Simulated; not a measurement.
# CdTm, a composed functional: a self-consistent calculation at fixed positions

Program: an electronic-structure code (development build), plane waves with its own PAW datasets. The cell is a known structure type with other elements put in, at an estimated volume. It was generated, and needn't be a real material.

## Input

Lengths are in Å, energies in eV and positions fractional. Keys for the starting density, mixing and convergence are left out.

```yaml
crystal:
  lattice:
    - [4.017357, 0.0, 0.0]
    - [0.0, 4.017357, 0.0]
    - [0.0, 0.0, 4.017357]
  atoms:
    - { symbol: Cd, position: [0.0, 0.0, 0.0] }
    - { symbol: Tm, position: [0.5, 0.5, 0.5] }
kpoints:
  mp_grid: { grid: [5, 5, 5], shift: [0.0, 0.0, 0.0] }
magnetization:
  spin_polarized: false
scf:
  occupations: { method: fermi_dirac, width: 0.0141 }
  lower_state_search: "off"
hamiltonian:
  pseudopotentials: { kind: paw }
  xc: { exchange: pbe, correlation: vwn5 }
basis:
  ecutwfc: 420
```

## Result

- Free energy: -21302.9183 eV per cell, -10651.4592 eV per atom (its zero depends on the PAW datasets)
- Energy extrapolated to zero smearing: -21302.9096 eV per cell
- Valence electrons: 43
- k-points at the start of the run: 10
- Spin: not polarised

Electrons near each atom are the smooth valence density's integral over a sphere (radii in Å: Cd 1.40, Tm 1.40). The spheres may overlap, only waves up to 11 Å⁻¹ are summed, and the values aren't ionic charges.

| Atom | Electrons |
|---|---|
| Cd 1 | 18.67 |
| Tm 2 | 20.76 |

Long-wave Fourier components of the smooth valence density, as its integral over the cell times exp(-iG·r), in electrons:

| h k l | d, Å | Re | Im |
|---|---|---|---|
| 0 0 1 | 4.017 | -2.28 | 0.00 |
| 0 1 0 | 4.017 | -2.28 | 0.00 |
| 1 0 0 | 4.017 | -2.28 | 0.00 |
| 0 1 1 | 2.841 | 28.3 | 0.00 |
| 0 1 -1 | 2.841 | 28.3 | 0.00 |
| 1 0 1 | 2.841 | 28.3 | 0.00 |
| 1 0 -1 | 2.841 | 28.3 | 0.00 |
| 1 1 0 | 2.841 | 28.3 | 0.00 |
| 1 -1 0 | 2.841 | 28.3 | 0.00 |
| 1 1 1 | 2.319 | -2.62 | 0.00 |
| 1 1 -1 | 2.319 | -2.62 | 0.00 |
| 1 -1 1 | 2.319 | -2.62 | 0.00 |
| 1 -1 -1 | 2.319 | -2.62 | 0.00 |
| 0 0 2 | 2.009 | 21.1 | 0.00 |

This state isn't known to be the ground state.
